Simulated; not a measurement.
# Au4Ga4, PBE: a self-consistent calculation at fixed positions

Program: an electronic-structure code (development build), plane waves with its own PAW datasets. The cell is strained, with displaced atoms. It was generated, and needn't be a real material.

## Input

Lengths are in Å, energies in eV and positions fractional. Keys for the starting density, mixing and convergence are left out.

```yaml
crystal:
  lattice:
    - [6.408337, -0.135608, 0.179348]
    - [-0.132853, 6.050566, 0.007452]
    - [0.095912, 0.004068, 3.519596]
  atoms:
    - { symbol: Au, position: [0.194609, 0.004824, 0.240256] }
    - { symbol: Au, position: [0.811406, 0.979711, 0.762488] }
    - { symbol: Au, position: [0.684308, 0.512633, 0.732591] }
    - { symbol: Au, position: [0.305528, 0.523227, 0.281763] }
    - { symbol: Ga, position: [0.595853, 0.211508, 0.264159] }
    - { symbol: Ga, position: [0.412221, 0.819366, 0.720339] }
    - { symbol: Ga, position: [0.08328, 0.28702, 0.761097] }
    - { symbol: Ga, position: [0.903395, 0.701394, 0.269355] }
kpoints:
  mp_grid: { grid: [3, 3, 5], shift: [0.0, 0.0, 0.5] }
magnetization:
  spin_polarized: false
scf:
  occupations: { method: fermi_dirac }
  lower_state_search: "off"
hamiltonian:
  pseudopotentials: { kind: paw }
  xc: pbe
basis:
  ecutwfc: 420
```

## Result

- Free energy: -67730.1329 eV per cell, -8466.2666 eV per atom (its zero depends on the PAW datasets)
- Energy extrapolated to zero smearing: -67730.0944 eV per cell
- Valence electrons: 128
- k-points at the start of the run: 23
- Spin: not polarised

Electrons near each atom are the smooth valence density's integral over a sphere (radii in Å: Au 1.40, Ga 1.40). The spheres may overlap, only waves up to 11 Å⁻¹ are summed, and the values aren't ionic charges.

| Atom | Electrons |
|---|---|
| Au 1 | 18.10 |
| Au 2 | 18.11 |
| Au 3 | 18.10 |
| Au 4 | 17.99 |
| Ga 5 | 12.13 |
| Ga 6 | 12.31 |
| Ga 7 | 12.20 |
| Ga 8 | 12.40 |

Long-wave Fourier components of the smooth valence density, as its integral over the cell times exp(-iG·r), in electrons:

| h k l | d, Å | Re | Im |
|---|---|---|---|
| 1 0 0 | 6.396 | -0.30 | 0.69 |
| 0 1 0 | 6.046 | 1.60 | 4.39 |
| 1 -1 0 | 4.492 | 12.4 | -0.58 |
| 1 1 0 | 4.302 | 9.56 | -2.54 |
| 0 0 1 | 3.515 | -5.44 | 0.09 |
| 2 0 0 | 3.198 | -20.6 | -0.15 |
| 1 0 1 | 3.155 | -21.4 | 0.66 |
| 0 1 1 | 3.045 | 4.04 | -0.90 |
| 0 1 -1 | 3.034 | 5.14 | -4.65 |
| 0 2 0 | 3.023 | 16.6 | -1.41 |
| 1 0 -1 | 3.011 | 27.5 | 0.70 |
| 2 -1 0 | 2.879 | 32.2 | 5.74 |
| 1 -1 1 | 2.818 | -25.2 | 3.85 |
| 1 -2 0 | 2.780 | -7.68 | -1.52 |

This state isn't known to be the ground state.
